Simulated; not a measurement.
# LaGa2, PBE: a self-consistent calculation at fixed positions

Program: an electronic-structure code (development build), plane waves with its own PAW datasets. The cell is a known structure type with other elements put in, then strained and with its atoms displaced. It was generated, and needn't be a real material.

## Input

Lengths are in Å, energies in eV and positions fractional. Keys for the starting density, mixing and convergence are left out.

```yaml
crystal:
  lattice:
    - [2.198044, 3.849414, -0.00219]
    - [-2.19706, 3.848846, -0.026011]
    - [0.023843, -0.016297, 4.418639]
  atoms:
    - { symbol: La, position: [0.996217, 0.011674, 0.024655] }
    - { symbol: Ga, position: [0.375111, 0.314964, 0.471044] }
    - { symbol: Ga, position: [0.677345, 0.63513, 0.534503] }
kpoints:
  mp_grid: { grid: [5, 5, 4], shift: [0.5, 0.0, 0.0] }
magnetization:
  spin_polarized: false
scf:
  occupations: { method: fermi_dirac }
  lower_state_search: "off"
hamiltonian:
  pseudopotentials: { kind: paw }
  xc: pbe
basis:
  ecutwfc: 420
```

## Result

- Free energy: -13818.0737 eV per cell, -4606.0246 eV per atom (its zero depends on the PAW datasets)
- Energy extrapolated to zero smearing: -13818.0439 eV per cell
- Valence electrons: 37
- k-points at the start of the run: 51
- Spin: not polarised

Electrons near each atom are the smooth valence density's integral over a sphere (radii in Å: La 1.40, Ga 1.40). The spheres may overlap, only waves up to 11 Å⁻¹ are summed, and the values aren't ionic charges.

| Atom | Electrons |
|---|---|
| La 1 | 8.17 |
| Ga 2 | 12.12 |
| Ga 3 | 12.11 |

Long-wave Fourier components of the smooth valence density, as its integral over the cell times exp(-iG·r), in electrons:

| h k l | d, Å | Re | Im |
|---|---|---|---|
| 0 0 1 | 4.418 | -14.6 | -0.67 |
| 1 1 0 | 3.849 | -2.09 | -0.22 |
| 1 0 0 | 3.817 | -6.19 | 2.11 |
| 0 1 0 | 3.816 | -5.28 | -2.14 |
| 1 1 -1 | 2.913 | 6.98 | 0.42 |
| 0 1 -1 | 2.907 | 15.9 | 2.46 |
| 1 0 1 | 2.897 | 10.8 | -1.80 |
| 1 1 1 | 2.892 | 13.4 | -1.00 |
| 1 0 -1 | 2.880 | 16.5 | -1.28 |
| 0 1 1 | 2.870 | 9.78 | 0.07 |
| 2 1 0 | 2.216 | 16.3 | -2.54 |
| 1 2 0 | 2.216 | 16.5 | 1.92 |
| 0 0 2 | 2.209 | 15.5 | -1.08 |
| 1 -1 0 | 2.197 | 16.0 | -4.48 |

This state isn't known to be the ground state.
